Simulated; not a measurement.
# InHg, a composed functional: a self-consistent calculation at fixed positions

Program: an electronic-structure code (development build), plane waves with its own PAW datasets. The cell is a crystal's, with a point defect. It was generated, and needn't be a real material.

## Input

Lengths are in Å, energies in eV and positions fractional. Keys for the starting density, mixing and convergence are left out.

```yaml
crystal:
  lattice:
    - [1.788225, 3.187803, -0.011713]
    - [-1.747238, 3.16414, 0.018588]
    - [-0.050573, -2.11248, 4.439069]
  atoms:
    - { symbol: In, position: [0.989654, 0.970982, 0.970907] }
    - { symbol: Hg, position: [0.479873, 0.546742, 0.515806] }
kpoints:
  mp_grid: { grid: [6, 6, 4], shift: [0.5, 0.0, 0.5] }
magnetization:
  spin_polarized: false
scf:
  occupations: { method: fermi_dirac }
  lower_state_search: "off"
hamiltonian:
  pseudopotentials: { kind: paw }
  xc: { exchange: r2scan, correlation: pbesol }
basis:
  ecutwfc: 500
```

## Result

- Free energy: -19462.6766 eV per cell, -9731.3383 eV per atom (its zero depends on the PAW datasets)
- Energy extrapolated to zero smearing: -19462.6621 eV per cell
- Valence electrons: 33
- k-points at the start of the run: 72
- Spin: not polarised

Electrons near each atom are the smooth valence density's integral over a sphere (radii in Å: In 1.40, Hg 1.40). The spheres may overlap, only waves up to 11 Å⁻¹ are summed, and the values aren't ionic charges.

| Atom | Electrons |
|---|---|
| In 1 | 11.40 |
| Hg 2 | 18.63 |

Long-wave Fourier components of the smooth valence density, as its integral over the cell times exp(-iG·r), in electrons:

| h k l | d, Å | Re | Im |
|---|---|---|---|
| 0 0 1 | 4.441 | -6.19 | 3.35 |
| 1 1 -1 | 3.088 | -5.08 | 1.37 |
| 1 0 0 | 3.016 | -4.92 | -1.09 |
| 0 1 0 | 3.003 | -4.57 | 5.01 |
| 1 1 0 | 2.869 | 18.9 | -0.24 |
| 1 0 -1 | 2.830 | 18.7 | 1.83 |
| 0 1 -1 | 2.773 | 18.5 | -2.25 |
| 1 1 -2 | 2.296 | 15.1 | -0.36 |
| 0 1 1 | 2.276 | 13.9 | -1.57 |
| 1 0 1 | 2.256 | 14.6 | 1.61 |
| 0 0 2 | 2.220 | 13.9 | 0.14 |
| 1 1 1 | 2.044 | -3.26 | 4.19 |
| 1 0 -2 | 2.036 | -2.88 | -4.02 |
| 0 1 -2 | 1.997 | -3.03 | -0.17 |

This state isn't known to be the ground state.
